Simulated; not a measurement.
# Co3P3Ti3, PBE: a self-consistent calculation at fixed positions

Program: an electronic-structure code (development build), plane waves with its own PAW datasets. The cell is a known structure type with other elements put in, then strained and with its atoms displaced. It was generated, and needn't be a real material.

## Input

Lengths are in Å, energies in eV and positions fractional. Keys for the starting density, mixing and convergence are left out.

```yaml
crystal:
  lattice:
    - [6.306014, 0.08774, -0.051779]
    - [-3.077022, 5.337637, -0.006311]
    - [-0.026615, -0.019112, 3.142712]
  atoms:
    - { symbol: Co, position: [0.260586, 0.005579, 0.999527] }
    - { symbol: Co, position: [0.742527, 0.749045, 0.000316] }
    - { symbol: Co, position: [0.005478, 0.248077, 0.000817] }
    - { symbol: P, position: [0.32905, 0.664706, 0.996693] }
    - { symbol: P, position: [0.664478, 0.326776, 0.001101] }
    - { symbol: Ti, position: [0.593454, 0.991566, 0.507529] }
    - { symbol: Ti, position: [0.413488, 0.41831, 0.514391] }
    - { symbol: Ti, position: [0.003317, 0.592998, 0.506324] }
    - { symbol: P, position: [0.994195, 0.012059, 0.488687] }
kpoints:
  mp_grid: { grid: [3, 4, 6], shift: [0.0, 0.5, 0.5] }
magnetization:
  spin_polarized: false
scf:
  occupations: { method: fermi_dirac }
  lower_state_search: "off"
hamiltonian:
  pseudopotentials: { kind: paw }
  xc: pbe
basis:
  ecutwfc: 420
```

## Result

- Free energy: -25152.9199 eV per cell, -2794.7689 eV per atom (its zero depends on the PAW datasets)
- Energy extrapolated to zero smearing: -25152.8082 eV per cell
- Valence electrons: 102
- k-points at the start of the run: 36
- Spin: not polarised

Electrons near each atom are the smooth valence density's integral over a sphere (radii in Å: Co 1.39, P 1.39, Ti 1.40). The spheres may overlap, only waves up to 11 Å⁻¹ are summed, and the values aren't ionic charges.

| Atom | Electrons |
|---|---|
| Co 1 | 17.22 |
| Co 2 | 17.30 |
| Co 3 | 17.51 |
| P 4 | 5.30 |
| P 5 | 5.18 |
| Ti 6 | 11.44 |
| Ti 7 | 11.39 |
| Ti 8 | 11.30 |
| P 9 | 5.66 |

Long-wave Fourier components of the smooth valence density, as the integral over the cell of the density times exp(-iG·r), in electrons:

| h k l | d, Å | Re | Im |
|---|---|---|---|
| 1 0 0 | 5.506 | 6.70 | -0.29 |
| 0 1 0 | 5.380 | 8.42 | 0.24 |
| 1 -1 0 | 5.374 | 8.90 | 2.01 |
| 1 1 0 | 3.155 | -17.7 | -11.6 |
| 2 -1 0 | 3.152 | -17.4 | 12.2 |
| 0 0 1 | 3.142 | 18.0 | 1.19 |
| 1 -2 0 | 3.080 | -16.0 | -9.55 |
| 1 0 -1 | 2.753 | 12.2 | 0.11 |
| 2 0 0 | 2.753 | 0.57 | -0.85 |
| 0 1 -1 | 2.727 | 13.9 | -0.60 |
| 1 -1 -1 | 2.722 | 13.6 | -0.28 |
| 1 0 1 | 2.705 | 12.7 | -1.31 |
| 1 -1 1 | 2.703 | 13.6 | -0.31 |
| 0 1 1 | 2.700 | 14.0 | -1.64 |

This state isn't known to be the ground state. Spin polarisation was switched off, and a magnetic state may lie much lower.
